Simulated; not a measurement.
# NAuCa3Sc3SnB, a composed functional: a self-consistent calculation at fixed positions

Program: an electronic-structure code (development build), plane waves with its own PAW datasets. The cell is a stack of two films. It was generated, and needn't be a real material.

## Input

Lengths are in Å, energies in eV and positions fractional. Keys for the starting density, mixing and convergence are left out.

```yaml
crystal:
  lattice:
    - [4.821591, 0.004262, -0.011531]
    - [0.004262, 4.750609, -0.016528]
    - [-0.024972, -0.035794, 10.340876]
  atoms:
    - { symbol: "N", position: [0.691404, 0.477908, 0.123702] }
    - { symbol: Au, position: [0.212257, 0.966277, 0.373685] }
    - { symbol: Ca, position: [0.70375, 0.475982, 0.373369] }
    - { symbol: Ca, position: [0.192007, 0.486552, 0.125887] }
    - { symbol: Ca, position: [0.706488, 0.98535, 0.125072] }
    - { symbol: Sc, position: [0.947206, 0.359549, 0.86486] }
    - { symbol: Sc, position: [0.947844, 0.873224, 0.659977] }
    - { symbol: Sc, position: [0.453229, 0.863616, 0.87201] }
    - { symbol: Sn, position: [0.461074, 0.345541, 0.654208] }
    - { symbol: B, position: [0.95806, 0.870894, 0.867532] }
kpoints:
  mp_grid: { grid: [4, 4, 2], shift: [0.0, 0.0, 0.5] }
magnetization:
  spin_polarized: false
scf:
  occupations: { method: gaussian, width: 0.0135 }
  lower_state_search: "off"
hamiltonian:
  pseudopotentials: { kind: paw }
  xc:
    exchange: { pbe: { weight: 1.0, kappa: 0.753, mu: 0.16 } }
    correlation: { pbe: { weight: 1.0, beta: 0.0466 } }
basis:
  ecutwfc: 420
```

## Result

- Free energy: -31363.7289 eV per cell, -3136.3729 eV per atom (its zero depends on the PAW datasets)
- Energy extrapolated to zero smearing: -31363.7289 eV per cell
- Valence electrons: 104
- k-points at the start of the run: 16
- Spin: not polarised

Electrons near each atom are the smooth valence density's integral over a sphere (radii in Å: N 1.02, Au 1.40, Ca 1.40, Sc 1.40, Sn 1.40, B 1.15). The spheres may overlap, only waves up to 11 Å⁻¹ are summed, and the values aren't ionic charges.

| Atom | Electrons |
|---|---|
| N 1 | 4.66 |
| Au 2 | 17.71 |
| Ca 3 | 8.37 |
| Ca 4 | 8.57 |
| Ca 5 | 8.62 |
| Sc 6 | 9.57 |
| Sc 7 | 9.53 |
| Sc 8 | 9.54 |
| Sn 9 | 12.24 |
| B 10 | 2.82 |

Long-wave Fourier components of the smooth valence density, as its integral over the cell times exp(-iG·r), in electrons:

| h k l | d, Å | Re | Im |
|---|---|---|---|
| 0 0 1 | 10.341 | 0.31 | 0.73 |
| 0 0 2 | 5.170 | -10.1 | 4.93 |
| 1 0 0 | 4.822 | 0.05 | -2.58 |
| 0 1 0 | 4.750 | 4.88 | 0.09 |
| 1 0 -1 | 4.378 | 4.54 | 9.70 |
| 1 0 1 | 4.362 | -2.09 | 8.56 |
| 0 1 -1 | 4.328 | -9.13 | 2.56 |
| 0 1 1 | 4.306 | -4.17 | -0.11 |
| 1 0 -2 | 3.535 | -10.6 | -6.62 |
| 1 0 2 | 3.518 | 9.57 | 6.03 |
| 0 1 -2 | 3.510 | 6.15 | -11.8 |
| 0 1 2 | 3.486 | -6.30 | 13.4 |
| 0 0 3 | 3.447 | 5.49 | -12.3 |
| 1 1 0 | 3.387 | 7.05 | -5.68 |

This state isn't known to be the ground state.
